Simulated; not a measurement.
# As4Se6, PBE: a self-consistent calculation at fixed positions

Program: an electronic-structure code (development build), plane waves with its own PAW datasets. The cell is strained, with displaced atoms. It was generated, and needn't be a real material.

## Input

Lengths are in Å, energies in eV and positions fractional. Keys for the starting density, mixing and convergence are left out.

```yaml
crystal:
  lattice:
    - [0.01646, 3.813723, 0.012281]
    - [6.791107, -1.877362, -0.007142]
    - [0.826688, -0.026956, -9.497271]
  atoms:
    - { symbol: As, position: [0.197022, 0.406818, 0.850513] }
    - { symbol: As, position: [0.80035, 0.592802, 0.140906] }
    - { symbol: As, position: [0.608429, 0.227244, 0.552632] }
    - { symbol: As, position: [0.379288, 0.764752, 0.450637] }
    - { symbol: Se, position: [0.041463, 0.072833, 0.725595] }
    - { symbol: Se, position: [0.966246, 0.934826, 0.282554] }
    - { symbol: Se, position: [0.805335, 0.553917, 0.662796] }
    - { symbol: Se, position: [0.242475, 0.44238, 0.336505] }
    - { symbol: Se, position: [0.404371, 0.750057, 0.970507] }
    - { symbol: Se, position: [0.61901, 0.251122, 0.031117] }
kpoints:
  mp_grid: { grid: [5, 3, 2], shift: [0.5, 0.0, 0.5] }
magnetization:
  spin_polarized: false
scf:
  occupations: { method: fermi_dirac, width: 0.0734 }
  lower_state_search: "off"
hamiltonian:
  pseudopotentials: { kind: paw }
  xc: pbe
basis:
  ecutwfc: 420
```

## Result

- Free energy: -52239.8192 eV per cell, -5223.9819 eV per atom (its zero depends on the PAW datasets)
- Energy extrapolated to zero smearing: -52239.8185 eV per cell
- Valence electrons: 156
- k-points at the start of the run: 15
- Spin: not polarised

Electrons near each atom are the smooth valence density's integral over a sphere (radii in Å: As 1.40, Se 1.40). The spheres may overlap, only waves up to 11 Å⁻¹ are summed, and the values aren't ionic charges.

| Atom | Electrons |
|---|---|
| As 1 | 13.78 |
| As 2 | 13.77 |
| As 3 | 13.70 |
| As 4 | 13.70 |
| Se 5 | 14.87 |
| Se 6 | 14.83 |
| Se 7 | 14.94 |
| Se 8 | 14.91 |
| Se 9 | 14.88 |
| Se 10 | 14.87 |

Long-wave Fourier components of the smooth valence density, as its integral over the cell times exp(-iG·r), in electrons:

| h k l | d, Å | Re | Im |
|---|---|---|---|
| 0 0 1 | 9.497 | -0.85 | 0.68 |
| 0 1 0 | 6.773 | -20.5 | -0.90 |
| 0 1 1 | 5.756 | 10.5 | -0.21 |
| 0 1 -1 | 5.301 | -24.2 | 0.43 |
| 0 0 2 | 4.748 | 1.08 | 0.26 |
| 0 1 2 | 4.058 | -10.3 | 3.22 |
| 0 1 -2 | 3.739 | 3.13 | 0.70 |
| 1 0 0 | 3.680 | -0.23 | -0.47 |
| 1 -1 0 | 3.662 | 1.59 | 0.29 |
| 1 -1 -1 | 3.451 | -1.30 | 4.09 |
| 1 0 1 | 3.451 | -4.44 | 5.36 |
| 1 0 -1 | 3.411 | -5.33 | -0.01 |
| 0 2 0 | 3.387 | -2.82 | -1.15 |
| 1 -1 1 | 3.383 | -2.08 | -1.65 |

This state isn't known to be the ground state.
